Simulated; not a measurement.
# Y2Ge2Al2, PBE: a self-consistent calculation at fixed positions

Program: an electronic-structure code (development build), plane waves with its own PAW datasets. The cell is a known structure type with other elements put in, at an estimated volume. It was generated, and needn't be a real material.

## Input

Lengths are in Å, energies in eV and positions fractional. Keys for the starting density, mixing and convergence are left out.

```yaml
crystal:
  lattice:
    - [4.081461, 0.0, 0.0]
    - [2.04073, -5.260905, 0.0]
    - [0.0, 0.0, -5.832395]
  atoms:
    - { symbol: "Y", position: [0.3058, 0.3884, 0.75] }
    - { symbol: "Y", position: [0.6942, 0.6116, 0.25] }
    - { symbol: Ge, position: [0.5992, 0.8016, 0.75] }
    - { symbol: Ge, position: [0.4008, 0.1984, 0.25] }
    - { symbol: Al, position: [0.0, 0.0, 0.0] }
    - { symbol: Al, position: [0.0, 0.0, 0.5] }
kpoints:
  mp_grid: { grid: [5, 4, 3], shift: [0.5, 0.0, 0.0] }
magnetization:
  spin_polarized: false
scf:
  occupations: { method: fermi_dirac }
  lower_state_search: "off"
hamiltonian:
  pseudopotentials: { kind: paw }
  xc: pbe
basis:
  ecutwfc: 420
```

## Result

- Free energy: -17366.3051 eV per cell, -2894.3842 eV per atom (its zero depends on the PAW datasets)
- Energy extrapolated to zero smearing: -17366.2692 eV per cell
- Valence electrons: 56
- k-points at the start of the run: 22
- Spin: not polarised

Electrons near each atom are the smooth valence density's integral over a sphere (radii in Å: Y 1.40, Ge 1.40, Al 1.40). The spheres may overlap, only waves up to 11 Å⁻¹ are summed, and the values aren't ionic charges.

| Atom | Electrons |
|---|---|
| Y 1 | 8.90 |
| Y 2 | 8.90 |
| Ge 3 | 13.14 |
| Ge 4 | 13.14 |
| Al 5 | 2.08 |
| Al 6 | 2.08 |

Long-wave Fourier components of the smooth valence density, as its integral over the cell times exp(-iG·r), in electrons:

| h k l | d, Å | Re | Im |
|---|---|---|---|
| 0 1 0 | 5.261 | -1.34 | 0.00 |
| 0 1 1 | 3.906 | -12.2 | 0.00 |
| 0 1 -1 | 3.906 | 12.2 | 0.00 |
| 1 0 0 | 3.805 | -20.2 | 0.00 |
| 1 1 0 | 3.805 | -20.2 | 0.00 |
| 1 0 1 | 3.187 | -1.30 | 0.00 |
| 1 0 -1 | 3.187 | 1.30 | 0.00 |
| 1 1 1 | 3.187 | 1.30 | 0.00 |
| 1 1 -1 | 3.187 | -1.30 | 0.00 |
| 0 0 2 | 2.916 | -28.4 | 0.00 |
| 1 2 0 | 2.660 | 13.5 | 0.00 |
| 1 -1 0 | 2.660 | 13.5 | 0.00 |
| 0 2 0 | 2.631 | -12.4 | 0.00 |
| 0 1 2 | 2.551 | 1.19 | 0.00 |

This state isn't known to be the ground state.
